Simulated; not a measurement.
# F6FeNb, PBE +U: a self-consistent calculation at fixed positions

Program: an electronic-structure code (development build), plane waves with its own PAW datasets. The cell is strained, with displaced atoms. It was generated, and needn't be a real material.

## Input

Lengths are in Å, energies in eV and positions fractional. Keys for the starting density, mixing and convergence are left out.

```yaml
crystal:
  lattice:
    - [5.583304, 0.073969, 0.008223]
    - [-2.727593, 4.730054, 0.071261]
    - [-2.763183, 1.627348, 4.762718]
  atoms:
    - { symbol: F, position: [0.344856, 0.255229, 0.243615] }
    - { symbol: F, position: [0.756193, 0.845694, 0.269146] }
    - { symbol: F, position: [0.164316, 0.666532, 0.242341] }
    - { symbol: F, position: [0.672208, 0.729585, 0.743625] }
    - { symbol: F, position: [0.266059, 0.173493, 0.755676] }
    - { symbol: F, position: [0.839539, 0.343194, 0.725449] }
    - { symbol: Fe, position: [0.017424, 0.990458, 0.009345] }
    - { symbol: Nb, position: [0.510658, 0.505419, 0.487218] }
kpoints:
  mp_grid: { grid: [4, 4, 4], shift: [0.5, 0.5, 0.5] }
magnetization:
  spin_polarized: true
scf:
  occupations: { method: fermi_dirac }
hamiltonian:
  pseudopotentials: { kind: paw }
  xc: pbe
  hubbard:
    projectors: all-electron-ortho-atomic
    sites: [{ species: Fe, l: d, u_eff: 2.72 }]
basis:
  ecutwfc: 420
```

## Result

- Free energy: -13886.3850 eV per cell, -1735.7981 eV per atom (its zero depends on the PAW datasets)
- Energy extrapolated to zero smearing: -13886.3135 eV per cell
- Valence electrons: 71
- k-points at the start of the run: 32
- Spin: collinear
- Total spin moment of the cell: about 3.0 μB

Electrons near each atom are the smooth valence density's integral over a sphere (radii in Å: F 0.96, Fe 1.40, Nb 1.40). The spheres may overlap, only waves up to 11 Å⁻¹ are summed, and the values aren't ionic charges. The spin moments are the program's own, from other spheres that don't overlap.

| Atom | Electrons | Spin moment, μB |
|---|---|---|
| F 1 | 6.72 | 0.02 |
| F 2 | 6.74 | 0.01 |
| F 3 | 6.75 | 0.04 |
| F 4 | 6.72 | 0.01 |
| F 5 | 6.72 | 0.02 |
| F 6 | 6.72 | 0.00 |
| Fe 7 | 15.34 | 3.30 |
| Nb 8 | 11.59 | -0.45 |

Eigenvalues of the Hubbard occupation matrices (spin up; spin down):

- Fe 7 3d: 0.99 0.99 1.00 1.00 1.00; 0.04 0.05 0.07 0.10 0.98

Long-wave Fourier components of the smooth valence density, as its integral over the cell times exp(-iG·r), in electrons:

| h k l | d, Å | Re | Im |
|---|---|---|---|
| 0 0 1 | 4.740 | 2.89 | -1.51 |
| 1 0 0 | 4.636 | 3.77 | -0.56 |
| 1 -1 -1 | 4.534 | 3.05 | -1.83 |
| 0 1 0 | 4.475 | 2.99 | 0.83 |
| 0 1 1 | 4.017 | 29.8 | -1.33 |
| 1 0 -1 | 3.986 | 29.2 | -4.11 |
| 1 -1 0 | 3.931 | 29.7 | -3.88 |
| 1 0 1 | 2.897 | 9.28 | -4.10 |
| 1 -1 -2 | 2.868 | 9.82 | -3.23 |
| 0 1 -1 | 2.807 | 9.62 | 1.64 |
| 1 1 0 | 2.793 | 4.00 | -0.13 |
| 2 -1 -1 | 2.791 | 5.08 | -3.75 |
| 1 -2 -1 | 2.729 | 2.19 | 0.51 |
| 0 1 2 | 2.477 | 4.10 | 0.78 |

This state isn't known to be the ground state.
